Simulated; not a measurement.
# H2K2F8, a composed functional: a self-consistent calculation at fixed positions

Program: an electronic-structure code (development build), plane waves with its own PAW datasets. The cell is a known structure type with other elements put in, at an estimated volume, with no exact symmetry. It was generated, and needn't be a real material.

## Input

Lengths are in Å, energies in eV and positions fractional. Keys for the starting density, mixing and convergence are left out.

```yaml
crystal:
  lattice:
    - [-0.14575381, 5.60778408, -0.07175669]
    - [5.69006424, -0.14575381, 0.02180177]
    - [2.75240541, 2.79601497, -5.17361013]
  atoms:
    - { symbol: H, position: [0.51547, 0.045998, 0.952443] }
    - { symbol: H, position: [0.993505, 0.546385, 0.004897] }
    - { symbol: K, position: [0.694079, 0.707245, 0.516196] }
    - { symbol: K, position: [0.244747, 0.249653, 0.491104] }
    - { symbol: F, position: [0.51319, 0.015565, 0.251021] }
    - { symbol: F, position: [0.052309, 0.209919, 0.242115] }
    - { symbol: F, position: [0.218232, 0.731257, 0.252979] }
    - { symbol: F, position: [0.705353, 0.539276, 0.291229] }
    - { symbol: F, position: [0.965106, 0.746559, 0.753854] }
    - { symbol: F, position: [0.447904, 0.95063, 0.799491] }
    - { symbol: F, position: [0.233108, 0.405293, 0.823507] }
    - { symbol: F, position: [0.805659, 0.269597, 0.771146] }
kpoints:
  mp_grid: { grid: [4, 4, 4], shift: [0.5, 0.5, 0.0] }
magnetization:
  spin_polarized: false
scf:
  occupations: { method: methfessel_paxton, width: 0.0784 }
  lower_state_search: "off"
hamiltonian:
  pseudopotentials: { kind: paw }
  xc:
    exchange: { pbe: { weight: 1.0, kappa: 1.057, mu: 0.1616 } }
    correlation: { pbe: { weight: 1.0, beta: 0.0662 } }
basis:
  ecutwfc: 420
```

## Result

- Free energy: -9494.3383 eV per cell, -791.1949 eV per atom (its zero depends on the PAW datasets)
- Energy extrapolated to zero smearing: -9494.3350 eV per cell
- Valence electrons: 76
- k-points at the start of the run: 32
- Spin: not polarised

Electrons near each atom are the smooth valence density's integral over a sphere (radii in Å: H 0.66, K 1.40, F 0.96). The spheres may overlap, only waves up to 11 Å⁻¹ are summed, and the values aren't ionic charges.

| Atom | Electrons |
|---|---|
| H 1 | 0.36 |
| H 2 | 0.28 |
| K 3 | 8.09 |
| K 4 | 7.96 |
| F 5 | 6.44 |
| F 6 | 6.44 |
| F 7 | 6.41 |
| F 8 | 6.56 |
| F 9 | 6.48 |
| F 10 | 6.50 |
| F 11 | 6.45 |
| F 12 | 6.49 |

Long-wave Fourier components of the smooth valence density, as its integral over the cell times exp(-iG·r), in electrons:

| h k l | d, Å | Re | Im |
|---|---|---|---|
| 0 0 1 | 5.147 | -8.48 | -0.28 |
| 0 1 0 | 4.990 | -0.96 | -0.72 |
| 1 0 1 | 4.973 | -0.77 | -0.06 |
| 0 1 1 | 4.962 | 4.15 | -3.22 |
| 1 0 0 | 4.869 | 0.06 | -2.86 |
| 1 -1 0 | 4.096 | -2.05 | 0.26 |
| 1 1 1 | 3.891 | -4.84 | 2.01 |
| 1 -1 1 | 3.242 | -13.9 | 1.02 |
| 1 -1 -1 | 3.170 | -12.4 | 4.73 |
| 1 1 2 | 3.123 | -6.99 | -2.00 |
| 1 1 0 | 3.085 | -15.0 | -7.51 |
| 1 0 2 | 2.959 | -1.37 | -2.62 |
| 0 1 -1 | 2.946 | 1.05 | -1.02 |
| 0 1 2 | 2.929 | -0.67 | -3.59 |

This state isn't known to be the ground state.
